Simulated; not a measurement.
# Ge4Pt4Zr4, PBE with spin-orbit coupling: a self-consistent calculation at fixed positions

Program: an electronic-structure code (development build), plane waves with its own PAW datasets. The cell is a crystal's, with a point defect. It was generated, and needn't be a real material.

## Input

Lengths are in Å, energies in eV and positions fractional. Keys for the starting density, mixing and convergence are left out.

```yaml
crystal:
  lattice:
    - [6.613054, -0.017718, -0.026357]
    - [-0.010578, 3.954941, 0.009724]
    - [-0.030342, 0.018749, 7.617462]
  atoms:
    - { symbol: Ge, position: [0.105759, 0.164388, 0.032447] }
    - { symbol: Pt, position: [0.36992, 0.723104, 0.538002] }
    - { symbol: Pt, position: [0.64739, 0.240815, 0.397211] }
    - { symbol: Pt, position: [0.853286, 0.764903, 0.934732] }
    - { symbol: Zr, position: [0.99413, 0.269552, 0.697263] }
    - { symbol: Zr, position: [0.487498, 0.723295, 0.180179] }
    - { symbol: Zr, position: [0.552697, 0.26539, 0.82905] }
    - { symbol: Zr, position: [0.967527, 0.7607, 0.303584] }
    - { symbol: Pt, position: [0.260939, 0.250847, 0.381452] }
    - { symbol: Ge, position: [0.209111, 0.768788, 0.871653] }
    - { symbol: Ge, position: [0.787683, 0.300345, 0.172322] }
    - { symbol: Ge, position: [0.755635, 0.779351, 0.613217] }
kpoints:
  mp_grid: { grid: [3, 5, 3], shift: [0.0, 0.0, 0.5] }
magnetization:
  noncollinear: true
  spin_orbit: true
scf:
  occupations: { method: gaussian, width: 0.268 }
hamiltonian:
  pseudopotentials: { kind: paw_fr }
  xc: pbe
basis:
  ecutwfc: 420
```

## Result

- Free energy: -84150.8022 eV per cell, -7012.5668 eV per atom (its zero depends on the PAW datasets)
- Energy extrapolated to zero smearing: -84150.6787 eV per cell
- Valence electrons: 176
- k-points at the start of the run: 23
- Spin: spinor wavefunctions, with every site's spin moment under 0.01 μB

Electrons near each atom are the smooth valence density's integral over a sphere (radii in Å: Ge 1.40, Pt 1.40, Zr 1.40). The spheres may overlap, only waves up to 11 Å⁻¹ are summed, and the values aren't ionic charges.

| Atom | Electrons |
|---|---|
| Ge 1 | 13.62 |
| Pt 2 | 17.28 |
| Pt 3 | 17.74 |
| Pt 4 | 17.42 |
| Zr 5 | 10.29 |
| Zr 6 | 10.17 |
| Zr 7 | 9.98 |
| Zr 8 | 10.36 |
| Pt 9 | 17.45 |
| Ge 10 | 13.59 |
| Ge 11 | 14.62 |
| Ge 12 | 13.48 |

Long-wave Fourier components of the smooth valence density, as the integral over the cell of the density times exp(-iG·r), in electrons:

| h k l | d, Å | Re | Im |
|---|---|---|---|
| 0 0 1 | 7.617 | -5.68 | -7.16 |
| 1 0 0 | 6.613 | 5.07 | 7.78 |
| 1 0 -1 | 5.013 | 22.0 | -1.84 |
| 1 0 1 | 4.974 | 26.9 | 10.5 |
| 0 1 0 | 3.955 | 2.75 | 1.60 |
| 0 0 2 | 3.809 | 9.25 | 16.4 |
| 0 1 1 | 3.517 | -18.0 | 6.53 |
| 0 1 -1 | 3.503 | 28.0 | 0.99 |
| 1 -1 0 | 3.402 | 4.65 | -3.17 |
| 1 1 0 | 3.386 | 9.02 | -2.39 |
| 1 0 -2 | 3.312 | -15.7 | -9.40 |
| 2 0 0 | 3.306 | -20.4 | 3.94 |
| 1 0 2 | 3.289 | 13.7 | -12.9 |
| 1 -1 -1 | 3.116 | 7.45 | -12.0 |

This state isn't known to be the ground state.
